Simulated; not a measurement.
# C4Rb3CsRh2, a composed functional: a self-consistent calculation at fixed positions

Program: an electronic-structure code (development build), plane waves with its own PAW datasets. The cell is a crystal's, with a point defect. It was generated, and needn't be a real material.

## Input

Lengths are in Å, energies in eV and positions fractional. Keys for the starting density, mixing and convergence are left out.

```yaml
crystal:
  lattice:
    - [2.669511, 4.622138, -0.000319]
    - [-2.669068, 4.621882, -0.000544]
    - [0.000444, -0.000984, 10.540377]
  atoms:
    - { symbol: C, position: [0.008992, 0.996797, 0.200298] }
    - { symbol: C, position: [0.009382, 0.986853, 0.694351] }
    - { symbol: C, position: [0.999989, 0.994002, 0.313373] }
    - { symbol: C, position: [0.023363, 0.998143, 0.805663] }
    - { symbol: Rb, position: [0.338784, 0.324953, 0.130299] }
    - { symbol: Cs, position: [0.331121, 0.337705, 0.632181] }
    - { symbol: Rb, position: [0.673738, 0.663249, 0.359722] }
    - { symbol: Rb, position: [0.653289, 0.682795, 0.864066] }
    - { symbol: Rh, position: [0.01902, 0.986877, 0.002481] }
    - { symbol: Rh, position: [0.992845, 0.995672, 0.506704] }
kpoints:
  mp_grid: { grid: [4, 4, 2], shift: [0.0, 0.0, 0.5] }
magnetization:
  spin_polarized: false
scf:
  occupations: { method: fermi_dirac }
  lower_state_search: "off"
hamiltonian:
  pseudopotentials: { kind: paw }
  xc: { exchange: { slater: 0.61, rpbe: 0.39 }, correlation: vwn5 }
basis:
  ecutwfc: 420
```

## Result

- Free energy: -28973.5321 eV per cell, -2897.3532 eV per atom (its zero depends on the PAW datasets)
- Energy extrapolated to zero smearing: -28973.3351 eV per cell
- Valence electrons: 86
- k-points at the start of the run: 16
- Spin: not polarised

Electrons near each atom are the smooth valence density's integral over a sphere (radii in Å: C 1.06, Rb 1.40, Cs 1.40, Rh 1.40). The spheres may overlap, only waves up to 11 Å⁻¹ are summed, and the values aren't ionic charges.

| Atom | Electrons |
|---|---|
| C 1 | 4.42 |
| C 2 | 4.54 |
| C 3 | 4.45 |
| C 4 | 4.47 |
| Rb 5 | 7.48 |
| Cs 6 | 6.72 |
| Rb 7 | 7.48 |
| Rb 8 | 7.48 |
| Rh 9 | 16.26 |
| Rh 10 | 16.41 |

Long-wave Fourier components of the smooth valence density, as its integral over the cell times exp(-iG·r), in electrons:

| h k l | d, Å | Re | Im |
|---|---|---|---|
| 0 0 1 | 10.540 | 0.08 | 0.24 |
| 0 0 2 | 5.270 | 15.6 | -0.77 |
| 1 0 0 | 4.623 | 28.5 | -1.32 |
| 0 1 0 | 4.623 | 29.5 | 2.81 |
| 1 1 0 | 4.622 | 28.7 | -0.42 |
| 1 0 -1 | 4.234 | -1.66 | -3.31 |
| 1 0 1 | 4.234 | -0.88 | -2.58 |
| 0 1 -1 | 4.234 | 0.94 | -0.62 |
| 0 1 1 | 4.233 | -0.89 | 1.17 |
| 1 1 -1 | 4.233 | -1.31 | -2.17 |
| 1 1 1 | 4.233 | -0.05 | -0.56 |
| 0 0 3 | 3.514 | -0.09 | 0.45 |
| 0 1 -2 | 3.476 | 32.9 | 1.46 |
| 1 0 -2 | 3.475 | 32.6 | 0.41 |

This state isn't known to be the ground state.
